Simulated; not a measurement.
# Mo2Te2Co2, PBE: a self-consistent calculation at fixed positions

Program: an electronic-structure code (development build), plane waves with its own PAW datasets. The cell is strained, with displaced atoms. It was generated, and needn't be a real material.

## Input

Lengths are in Å, energies in eV and positions fractional. Keys for the starting density, mixing and convergence are left out.

```yaml
crystal:
  lattice:
    - [5.285559, -0.043392, 0.017277]
    - [-0.04181, 5.058768, -0.046548]
    - [0.02914, -0.081479, 8.930884]
  atoms:
    - { symbol: Mo, position: [0.99525, 0.981463, 0.553871], spin: 2, spin_axis: [0.00326, -0.00912, 0.99995] }
    - { symbol: Mo, position: [0.518654, 0.484051, 0.44553], spin: -2, spin_axis: [0.00326, -0.00912, 0.99995] }
    - { symbol: Te, position: [0.957227, 0.014853, 0.021758] }
    - { symbol: Te, position: [0.454344, 0.470307, 0.009979] }
    - { symbol: Co, position: [0.95248, 0.48717, 0.276582], spin: 3, spin_axis: [0.00326, -0.00912, 0.99995] }
    - { symbol: Co, position: [0.429403, 0.014596, 0.736535], spin: -3, spin_axis: [0.00326, -0.00912, 0.99995] }
kpoints:
  mp_grid: { grid: [4, 4, 2], shift: [0.5, 0.0, 0.5] }
magnetization:
  noncollinear: true
  spin_orbit: false
scf:
  occupations: { method: methfessel_paxton, width: 0.0191 }
hamiltonian:
  pseudopotentials: { kind: paw }
  xc: pbe
basis:
  ecutwfc: 420
```

## Result

- Free energy: -34109.7833 eV per cell, -5684.9639 eV per atom (its zero depends on the PAW datasets)
- Energy extrapolated to zero smearing: -34109.7833 eV per cell
- Valence electrons: 94
- k-points at the start of the run: 16
- Spin: spinor wavefunctions
- Total spin moment of the cell: about (0.0, 0.0, 0.0) μB

Electrons near each atom are the smooth valence density's integral over a sphere (radii in Å: Mo 1.40, Te 1.40, Co 1.39). The spheres may overlap, only waves up to 11 Å⁻¹ are summed, and the values aren't ionic charges. The spin moments are the program's own, under a smooth weight round each atom that overlaps its neighbours', so an atom can show some of a neighbour's spin and they needn't add up to the total.

| Atom | Electrons | Spin moment (x, y, z), μB |
|---|---|---|
| Mo 1 | 12.01 | 0.01, -0.03, 2.70 |
| Mo 2 | 12.03 | -0.01, 0.02, -2.67 |
| Te 3 | 13.81 | 0.00, 0.00, -0.03 |
| Te 4 | 13.81 | 0.00, 0.00, 0.04 |
| Co 5 | 15.80 | 0.01, -0.02, 1.89 |
| Co 6 | 15.76 | -0.01, 0.02, -1.95 |

Long-wave Fourier components of the smooth valence density, as its integral over the cell times exp(-iG·r), in electrons:

| h k l | d, Å | Re | Im |
|---|---|---|---|
| 0 0 1 | 8.930 | 1.20 | -2.84 |
| 1 0 0 | 5.285 | 0.95 | -0.61 |
| 0 1 0 | 5.058 | 0.12 | -5.99 |
| 1 0 1 | 4.561 | 9.76 | -22.7 |
| 1 0 -1 | 4.536 | -12.4 | 18.9 |
| 0 0 2 | 4.465 | 11.8 | -2.44 |
| 0 1 -1 | 4.436 | 2.11 | -37.7 |
| 0 1 1 | 4.367 | 0.40 | 31.1 |
| 1 -1 0 | 3.684 | 14.0 | -7.85 |
| 1 1 0 | 3.624 | 12.8 | -1.86 |
| 1 -1 1 | 3.427 | 11.2 | 7.75 |
| 1 0 2 | 3.421 | -2.76 | -3.25 |
| 1 0 -2 | 3.400 | 2.13 | 8.53 |
| 1 -1 -1 | 3.385 | 2.97 | 8.71 |

This state isn't known to be the ground state.
